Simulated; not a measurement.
# F5TiK2, r2SCAN: a self-consistent calculation at fixed positions

Program: an electronic-structure code (development build), plane waves with its own PAW datasets. The cell is a crystal's, with a point defect. It was generated, and needn't be a real material.

## Input

Lengths are in Å, energies in eV and positions fractional. Keys for the starting density, mixing and convergence are left out.

```yaml
crystal:
  lattice:
    - [5.945705, 0.03299, -0.022069]
    - [-2.944282, 4.817943, 0.016543]
    - [-0.017979, 0.005183, 4.618972]
  atoms:
    - { symbol: F, position: [0.186597, 0.28964, 0.258595], spin: 0.0 }
    - { symbol: F, position: [0.687654, 0.828563, 0.262258], spin: 0.0 }
    - { symbol: F, position: [0.793561, 0.156964, 0.759875], spin: 0.0 }
    - { symbol: F, position: [0.379043, 0.160039, 0.756644], spin: 0.0 }
    - { symbol: F, position: [0.855266, 0.689656, 0.764106], spin: 0.0 }
    - { symbol: Ti, position: [0.013089, 0.989459, 0.002217], spin: 1.0 }
    - { symbol: K, position: [0.352589, 0.664009, 0.725657], spin: 0.0 }
    - { symbol: K, position: [0.64841, 0.326828, 0.277642], spin: 0.0 }
kpoints:
  mp_grid: { grid: [4, 4, 4], shift: [0.0, 0.0, 0.0] }
magnetization:
  spin_polarized: true
scf:
  occupations: { method: fermi_dirac, width: 0.0565 }
hamiltonian:
  pseudopotentials: { kind: paw }
  xc: r2scan
total_charge: 2
basis:
  ecutwfc: 500
```

## Result

- Free energy: -9653.3679 eV per cell, -1206.6710 eV per atom (its zero depends on the PAW datasets)
- Energy extrapolated to zero smearing: -9653.3575 eV per cell
- Valence electrons: 63
- k-points at the start of the run: 36
- Spin: collinear
- Total spin moment of the cell: about 1.0 μB

Electrons near each atom are the smooth valence density's integral over a sphere (radii in Å: F 0.96, Ti 1.40, K 1.40). The spheres may overlap, only waves up to 11 Å⁻¹ are summed, and the values aren't ionic charges. The spin moments are the program's own, from other spheres that don't overlap.

| Atom | Electrons | Spin moment, μB |
|---|---|---|
| F 1 | 6.64 | 0.03 |
| F 2 | 6.57 | 0.16 |
| F 3 | 6.42 | 0.53 |
| F 4 | 6.53 | 0.31 |
| F 5 | 6.66 | 0.02 |
| Ti 6 | 10.91 | -0.04 |
| K 7 | 7.78 | 0.00 |
| K 8 | 7.80 | 0.00 |

Long-wave Fourier components of the smooth valence density, as its integral over the cell times exp(-iG·r), in electrons:

| h k l | d, Å | Re | Im |
|---|---|---|---|
| 1 0 0 | 5.090 | 1.77 | 6.21 |
| 1 -1 0 | 5.039 | 13.1 | 0.76 |
| 0 1 0 | 4.834 | 8.26 | -4.97 |
| 0 0 1 | 4.619 | 7.04 | 6.20 |
| 1 0 -1 | 3.430 | 6.01 | -0.98 |
| 1 -1 -1 | 3.418 | 3.61 | 5.89 |
| 1 0 1 | 3.412 | 11.8 | 0.54 |
| 1 -1 1 | 3.392 | 12.1 | -9.73 |
| 0 1 1 | 3.343 | 2.25 | 2.89 |
| 0 1 -1 | 3.336 | 14.3 | -1.92 |
| 2 -1 0 | 2.973 | 12.2 | -2.86 |
| 1 1 0 | 2.847 | 0.41 | 4.26 |
| 1 -2 0 | 2.820 | 11.7 | -3.02 |
| 2 0 0 | 2.545 | -8.44 | 4.33 |

This state isn't known to be the ground state.
